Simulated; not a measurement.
# I6PdRb2, PBE: a self-consistent calculation at fixed positions

Program: an electronic-structure code (development build), plane waves with its own PAW datasets. The cell is strained, with displaced atoms. It was generated, and needn't be a real material.

## Input

Lengths are in Å, energies in eV and positions fractional. Keys for the starting density, mixing and convergence are left out.

```yaml
crystal:
  lattice:
    - [-0.236134, 5.347628, 5.606756]
    - [5.232645, 0.051768, 5.318854]
    - [5.448676, 5.275757, -0.164263]
  atoms:
    - { symbol: I, position: [0.753305, 0.237573, 0.268398] }
    - { symbol: I, position: [0.227272, 0.76132, 0.235147] }
    - { symbol: I, position: [0.234469, 0.744148, 0.796092] }
    - { symbol: I, position: [0.726986, 0.280808, 0.781423] }
    - { symbol: I, position: [0.198705, 0.264386, 0.766145] }
    - { symbol: I, position: [0.803472, 0.756774, 0.176268] }
    - { symbol: Pd, position: [0.98135, 0.041672, 0.99238] }
    - { symbol: Rb, position: [0.241037, 0.280661, 0.23114] }
    - { symbol: Rb, position: [0.724799, 0.724214, 0.787595] }
kpoints:
  mp_grid: { grid: [3, 3, 3], shift: [0.5, 0.5, 0.0] }
magnetization:
  spin_polarized: false
scf:
  occupations: { method: fermi_dirac }
  lower_state_search: "off"
hamiltonian:
  pseudopotentials: { kind: paw }
  xc: pbe
basis:
  ecutwfc: 420
```

## Result

- Free energy: -58589.9368 eV per cell, -6509.9930 eV per atom (its zero depends on the PAW datasets)
- Energy extrapolated to zero smearing: -58589.9024 eV per cell
- Valence electrons: 138
- k-points at the start of the run: 14
- Spin: not polarised

Electrons near each atom are the smooth valence density's integral over a sphere (radii in Å: I 1.40, Pd 1.40, Rb 1.40). The spheres may overlap, only waves up to 11 Å⁻¹ are summed, and the values aren't ionic charges.

| Atom | Electrons |
|---|---|
| I 1 | 15.12 |
| I 2 | 15.14 |
| I 3 | 15.11 |
| I 4 | 15.19 |
| I 5 | 15.21 |
| I 6 | 15.16 |
| Pd 7 | 17.69 |
| Rb 8 | 7.47 |
| Rb 9 | 7.48 |

Long-wave Fourier components of the smooth valence density, as its integral over the cell times exp(-iG·r), in electrons:

| h k l | d, Å | Re | Im |
|---|---|---|---|
| 1 0 0 | 6.486 | 26.7 | 1.82 |
| 0 0 1 | 6.372 | 33.7 | 1.35 |
| 1 1 1 | 6.134 | 24.8 | -1.86 |
| 0 1 0 | 6.056 | 11.0 | -3.73 |
| 1 1 0 | 5.530 | 31.8 | 1.57 |
| 0 1 1 | 5.445 | 27.9 | -0.21 |
| 1 0 1 | 5.285 | 29.5 | -0.39 |
| 1 0 -1 | 4.049 | 4.63 | 5.47 |
| 2 1 1 | 3.865 | 1.89 | -4.63 |
| 1 -1 0 | 3.797 | -1.76 | 1.53 |
| 1 1 2 | 3.788 | 0.94 | 15.0 |
| 0 1 -1 | 3.778 | -0.68 | 10.1 |
| 1 2 1 | 3.730 | -2.43 | -8.29 |
| 2 1 0 | 3.416 | 5.50 | 1.81 |

This state isn't known to be the ground state.
